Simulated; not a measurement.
# F6FeZn, r2SCAN +U: a self-consistent calculation at fixed positions

Program: an electronic-structure code (development build), plane waves with its own PAW datasets. The cell is a known structure type with other elements put in, at an estimated volume. It was generated, and needn't be a real material.

## Input

Lengths are in Å, energies in eV and positions fractional. Keys for the starting density, mixing and convergence are left out.

```yaml
crystal:
  lattice:
    - [4.991121, 0.0, 0.0]
    - [-2.37972, 4.388375, 0.0]
    - [-0.121663, -2.898942, 4.659763]
  atoms:
    - { symbol: F, position: [0.5802, 0.4397, 0.7236] }
    - { symbol: F, position: [0.4198, 0.5603, 0.2764] }
    - { symbol: Fe, position: [0.5, 0.0, 0.5] }
    - { symbol: F, position: [0.2685, 0.8775, 0.7277] }
    - { symbol: F, position: [0.7315, 0.1225, 0.2723] }
    - { symbol: F, position: [0.8632, 0.1258, 0.7329] }
    - { symbol: F, position: [0.1368, 0.8742, 0.2671] }
    - { symbol: Zn, position: [0.0, 0.0, 0.0] }
kpoints:
  mp_grid: { grid: [4, 5, 4], shift: [0.5, 0.0, 0.5] }
magnetization:
  spin_polarized: true
scf:
  occupations: { method: fermi_dirac }
hamiltonian:
  pseudopotentials: { kind: paw }
  xc: r2scan
  hubbard:
    projectors: all-electron-ortho-atomic
    sites: [{ species: Fe, l: d, u_eff: 4.55 }]
    double_counting: amf
basis:
  ecutwfc: 500
```

## Result

- Free energy: -12673.0531 eV per cell, -1584.1316 eV per atom (its zero depends on the PAW datasets)
- Energy extrapolated to zero smearing: -12673.0531 eV per cell
- Valence electrons: 70
- k-points at the start of the run: 40
- Spin: collinear
- Total spin moment of the cell: about 0.0 μB

Electrons near each atom are the smooth valence density's integral over a sphere (radii in Å: F 0.96, Fe 1.40, Zn 1.40). The spheres may overlap, only waves up to 11 Å⁻¹ are summed, and the values aren't ionic charges. The spin moments are the program's own, from other spheres that don't overlap.

| Atom | Electrons | Spin moment, μB |
|---|---|---|
| F 1 | 6.73 | -0.01 |
| F 2 | 6.73 | -0.01 |
| Fe 3 | 17.31 | 0.00 |
| F 4 | 6.73 | -0.01 |
| F 5 | 6.73 | -0.01 |
| F 6 | 6.74 | 0.02 |
| F 7 | 6.74 | 0.02 |
| Zn 8 | 11.00 | 0.00 |

Eigenvalues of the Hubbard occupation matrices (spin up; spin down):

- Fe 3 3d: 0.14 0.31 0.40 0.99 0.99; 0.15 0.32 0.38 0.99 0.99

Long-wave Fourier components of the smooth valence density, as its integral over the cell times exp(-iG·r), in electrons:

| h k l | d, Å | Re | Im |
|---|---|---|---|
| 0 0 1 | 4.660 | -8.63 | 0.00 |
| 0 1 -1 | 4.180 | -8.25 | 0.00 |
| 1 0 0 | 4.179 | -7.39 | 0.00 |
| 1 -1 0 | 4.113 | -5.90 | 0.00 |
| 0 1 0 | 3.726 | 27.1 | 0.00 |
| 1 0 -1 | 3.725 | 25.3 | 0.00 |
| 1 -1 1 | 3.638 | 25.9 | 0.00 |
| 0 1 -2 | 2.726 | 14.0 | 0.00 |
| 1 0 1 | 2.726 | 16.7 | 0.00 |
| 1 -1 -1 | 2.724 | 14.3 | 0.00 |
| 1 1 -1 | 2.553 | 5.85 | 0.00 |
| 1 -2 1 | 2.495 | 3.86 | 0.00 |
| 2 -1 0 | 2.495 | 2.56 | 0.00 |
| 0 1 1 | 2.364 | 1.29 | 0.00 |

A later search on this cell and these settings reached a state 1.7 meV per atom lower, so the state above isn't the ground state.
